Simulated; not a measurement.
# Li8F8, a composed functional: a self-consistent calculation at fixed positions

Program: an electronic-structure code (development build), plane waves with its own PAW datasets. The cell is a known structure type with other elements put in, then strained and with its atoms displaced. It was generated, and needn't be a real material.

## Input

Lengths are in Å, energies in eV and positions fractional. Keys for the starting density, mixing and convergence are left out.

```yaml
crystal:
  lattice:
    - [5.125796, 0.011473, -0.007324]
    - [0.010153, 4.521819, 0.003713]
    - [0.671221, 0.008326, 8.364975]
  atoms:
    - { symbol: Li, position: [0.881743, 0.393597, 0.346379] }
    - { symbol: Li, position: [0.593669, 0.90116, 0.184083] }
    - { symbol: Li, position: [0.111492, 0.645602, 0.647766] }
    - { symbol: Li, position: [0.392155, 0.118049, 0.837405] }
    - { symbol: Li, position: [0.180895, 0.652618, 0.031183] }
    - { symbol: Li, position: [0.328943, 0.122166, 0.495835] }
    - { symbol: Li, position: [0.801147, 0.367046, 0.966837] }
    - { symbol: Li, position: [0.69301, 0.856424, 0.520574] }
    - { symbol: F, position: [0.064019, 0.867443, 0.285087] }
    - { symbol: F, position: [0.442035, 0.364839, 0.216176] }
    - { symbol: F, position: [0.966683, 0.07673, 0.701073] }
    - { symbol: F, position: [0.538356, 0.561143, 0.787001] }
    - { symbol: F, position: [0.19776, 0.160316, 0.112453] }
    - { symbol: F, position: [0.302718, 0.651424, 0.392147] }
    - { symbol: F, position: [0.815914, 0.843592, 0.867298] }
    - { symbol: F, position: [0.700462, 0.321045, 0.622218] }
kpoints:
  mp_grid: { grid: [4, 4, 2], shift: [0.5, 0.0, 0.5] }
magnetization:
  spin_polarized: false
scf:
  occupations: { method: fermi_dirac, width: 0.0175 }
  lower_state_search: "off"
hamiltonian:
  pseudopotentials: { kind: paw }
  xc: { exchange: r2scan, correlation: pbe }
basis:
  ecutwfc: 500
```

## Result

- Free energy: -8121.3354 eV per cell, -507.5835 eV per atom (its zero depends on the PAW datasets)
- Energy extrapolated to zero smearing: -8121.3354 eV per cell
- Valence electrons: 80
- k-points at the start of the run: 16
- Spin: not polarised

Electrons near each atom are the smooth valence density's integral over a sphere (radii in Å: Li 1.40, F 0.96). The spheres may overlap, only waves up to 11 Å⁻¹ are summed, and the values aren't ionic charges.

| Atom | Electrons |
|---|---|
| Li 1 | 2.32 |
| Li 2 | 2.34 |
| Li 3 | 2.48 |
| Li 4 | 2.41 |
| Li 5 | 2.36 |
| Li 6 | 2.40 |
| Li 7 | 2.36 |
| Li 8 | 2.39 |
| F 9 | 6.72 |
| F 10 | 6.72 |
| F 11 | 6.74 |
| F 12 | 6.72 |
| F 13 | 6.73 |
| F 14 | 6.72 |
| F 15 | 6.72 |
| F 16 | 6.73 |

Long-wave Fourier components of the smooth valence density, as its integral over the cell times exp(-iG·r), in electrons:

| h k l | d, Å | Re | Im |
|---|---|---|---|
| 0 0 1 | 8.366 | -1.71 | 1.02 |
| 1 0 0 | 5.110 | 0.13 | -2.07 |
| 0 1 0 | 4.522 | 0.85 | -0.78 |
| 1 0 1 | 4.522 | -20.1 | 0.08 |
| 1 0 -1 | 4.216 | 20.4 | -1.16 |
| 0 0 2 | 4.183 | -16.0 | -0.91 |
| 0 1 1 | 3.981 | 3.35 | -0.97 |
| 0 1 -1 | 3.975 | 2.32 | -2.01 |
| 1 1 0 | 3.394 | 17.1 | 4.36 |
| 1 -1 0 | 3.379 | 14.9 | -4.70 |
| 1 0 2 | 3.369 | -0.37 | -2.01 |
| 1 1 1 | 3.205 | -6.10 | 2.93 |
| 1 -1 1 | 3.190 | 6.40 | 1.69 |
| 1 0 -2 | 3.119 | 1.75 | 0.32 |

This state isn't known to be the ground state.
